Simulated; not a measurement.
# Pr2Te8K2, PBE: a self-consistent calculation at fixed positions

Program: an electronic-structure code (development build), plane waves with its own PAW datasets. The cell is strained, with displaced atoms. It was generated, and needn't be a real material.

## Input

Lengths are in Å, energies in eV and positions fractional. Keys for the starting density, mixing and convergence are left out.

```yaml
crystal:
  lattice:
    - [6.881673, -0.002119, 0.015851]
    - [-0.002119, 6.883789, 0.006538]
    - [0.020035, 0.008263, 8.714627]
  atoms:
    - { symbol: Pr, position: [0.248636, 0.23163, 0.525368] }
    - { symbol: Pr, position: [0.751815, 0.733607, 0.49117] }
    - { symbol: Te, position: [0.622563, 0.071415, 0.267447] }
    - { symbol: Te, position: [0.373062, 0.615701, 0.283177] }
    - { symbol: Te, position: [0.886817, 0.389512, 0.276823] }
    - { symbol: Te, position: [0.126008, 0.886935, 0.28244] }
    - { symbol: Te, position: [0.5878, 0.385206, 0.730105] }
    - { symbol: Te, position: [0.378137, 0.870887, 0.744725] }
    - { symbol: Te, position: [0.922606, 0.105016, 0.710168] }
    - { symbol: Te, position: [0.109489, 0.583638, 0.717002] }
    - { symbol: K, position: [0.231677, 0.262219, 0.011016] }
    - { symbol: K, position: [0.743197, 0.762355, 0.998325] }
kpoints:
  mp_grid: { grid: [3, 3, 2], shift: [0.0, 0.5, 0.0] }
magnetization:
  spin_polarized: false
scf:
  occupations: { method: fermi_dirac }
  lower_state_search: "off"
hamiltonian:
  pseudopotentials: { kind: paw }
  xc: pbe
basis:
  ecutwfc: 420
```

## Result

- Free energy: -72793.4399 eV per cell, -6066.1200 eV per atom (its zero depends on the PAW datasets)
- Energy extrapolated to zero smearing: -72792.9422 eV per cell
- Valence electrons: 172
- k-points at the start of the run: 10
- Spin: not polarised

Electrons near each atom are the smooth valence density's integral over a sphere (radii in Å: Pr 1.40, Te 1.40, K 1.40). The spheres may overlap, only waves up to 11 Å⁻¹ are summed, and the values aren't ionic charges.

| Atom | Electrons |
|---|---|
| Pr 1 | 10.41 |
| Pr 2 | 10.35 |
| Te 3 | 14.10 |
| Te 4 | 14.22 |
| Te 5 | 14.11 |
| Te 6 | 14.22 |
| Te 7 | 14.09 |
| Te 8 | 14.12 |
| Te 9 | 14.13 |
| Te 10 | 14.15 |
| K 11 | 7.84 |
| K 12 | 7.84 |

Long-wave Fourier components of the smooth valence density, as its integral over the cell times exp(-iG·r), in electrons:

| h k l | d, Å | Re | Im |
|---|---|---|---|
| 0 0 1 | 8.714 | -25.8 | 0.75 |
| 0 1 0 | 6.884 | 0.22 | 2.75 |
| 1 0 0 | 6.882 | 2.60 | -5.83 |
| 1 0 1 | 5.413 | 1.64 | 1.07 |
| 0 1 1 | 5.407 | 6.01 | -3.73 |
| 0 1 -1 | 5.397 | -3.96 | 3.36 |
| 1 0 -1 | 5.389 | -8.85 | 0.94 |
| 1 -1 0 | 4.868 | -8.16 | 6.06 |
| 1 1 0 | 4.865 | 8.02 | -3.60 |
| 0 0 2 | 4.357 | -61.7 | -0.65 |
| 1 1 1 | 4.256 | -3.90 | 2.21 |
| 1 -1 1 | 4.254 | 2.81 | 8.64 |
| 1 -1 -1 | 4.247 | -1.37 | -5.36 |
| 1 1 -1 | 4.240 | -4.92 | -0.54 |

This state isn't known to be the ground state.
